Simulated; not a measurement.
# NbCrF6, r2SCAN: a self-consistent calculation at fixed positions

Program: an electronic-structure code (development build), plane waves with its own PAW datasets. The cell is strained, with displaced atoms. It was generated, and needn't be a real material.

## Input

Lengths are in Å, energies in eV and positions fractional. Keys for the starting density, mixing and convergence are left out.

```yaml
crystal:
  lattice:
    - [0.012053, 5.588031, -0.044805]
    - [5.536862, 0.012053, 0.032545]
    - [2.749629, 2.834222, -4.296526]
  atoms:
    - { symbol: Nb, position: [0.001927, 0.000671, 0.002145], spin: 1.0 }
    - { symbol: Cr, position: [0.502858, 0.500069, 0.01203], spin: 3.0 }
    - { symbol: F, position: [0.240262, 0.250628, 0.994257] }
    - { symbol: F, position: [0.248248, 0.755453, 0.000164] }
    - { symbol: F, position: [0.758039, 0.755862, 0.001788] }
    - { symbol: F, position: [0.758035, 0.246801, 0.003881] }
    - { symbol: F, position: [0.21276, 0.217802, 0.566358] }
    - { symbol: F, position: [0.779834, 0.779326, 0.427051] }
kpoints:
  mp_grid: { grid: [4, 4, 4], shift: [0.5, 0.0, 0.5] }
magnetization:
  spin_polarized: true
scf:
  occupations: { method: fermi_dirac, width: 0.034 }
hamiltonian:
  pseudopotentials: { kind: paw }
  xc: r2scan
basis:
  ecutwfc: 500
```

## Result

- Free energy: -12811.0955 eV per cell, -1601.3869 eV per atom (its zero depends on the PAW datasets)
- Energy extrapolated to zero smearing: -12811.0927 eV per cell
- Valence electrons: 69
- k-points at the start of the run: 32
- Spin: collinear
- Total spin moment of the cell: about 3.0 μB

Electrons near each atom are the smooth valence density's integral over a sphere (radii in Å: Nb 1.40, Cr 1.40, F 0.96). The spheres may overlap, only waves up to 11 Å⁻¹ are summed, and the values aren't ionic charges. The spin moments are the program's own, from other spheres that don't overlap.

| Atom | Electrons | Spin moment, μB |
|---|---|---|
| Nb 1 | 12.61 | -0.38 |
| Cr 2 | 13.19 | 3.11 |
| F 3 | 6.82 | -0.03 |
| F 4 | 6.82 | -0.02 |
| F 5 | 6.83 | -0.02 |
| F 6 | 6.82 | -0.02 |
| F 7 | 6.80 | 0.03 |
| F 8 | 6.81 | 0.03 |

Long-wave Fourier components of the smooth valence density, as its integral over the cell times exp(-iG·r), in electrons:

| h k l | d, Å | Re | Im |
|---|---|---|---|
| 1 0 1 | 4.717 | 2.42 | 0.97 |
| 0 1 0 | 4.677 | 0.93 | -0.02 |
| 1 0 0 | 4.648 | 1.69 | 0.15 |
| 0 1 1 | 4.627 | 1.72 | 0.80 |
| 0 0 1 | 4.290 | 33.6 | -1.18 |
| 1 1 1 | 3.942 | 31.2 | -1.06 |
| 1 -1 0 | 3.924 | 31.2 | 0.40 |
| 1 -1 1 | 2.924 | 5.73 | -0.66 |
| 1 1 2 | 2.907 | 5.89 | -3.22 |
| 1 1 0 | 2.898 | 5.67 | -0.73 |
| 1 -1 -1 | 2.868 | 5.77 | 0.77 |
| 2 0 1 | 2.794 | 4.58 | -0.23 |
| 0 2 1 | 2.768 | 4.45 | 0.16 |
| 1 0 2 | 2.562 | -7.22 | 0.78 |

This state isn't known to be the ground state.
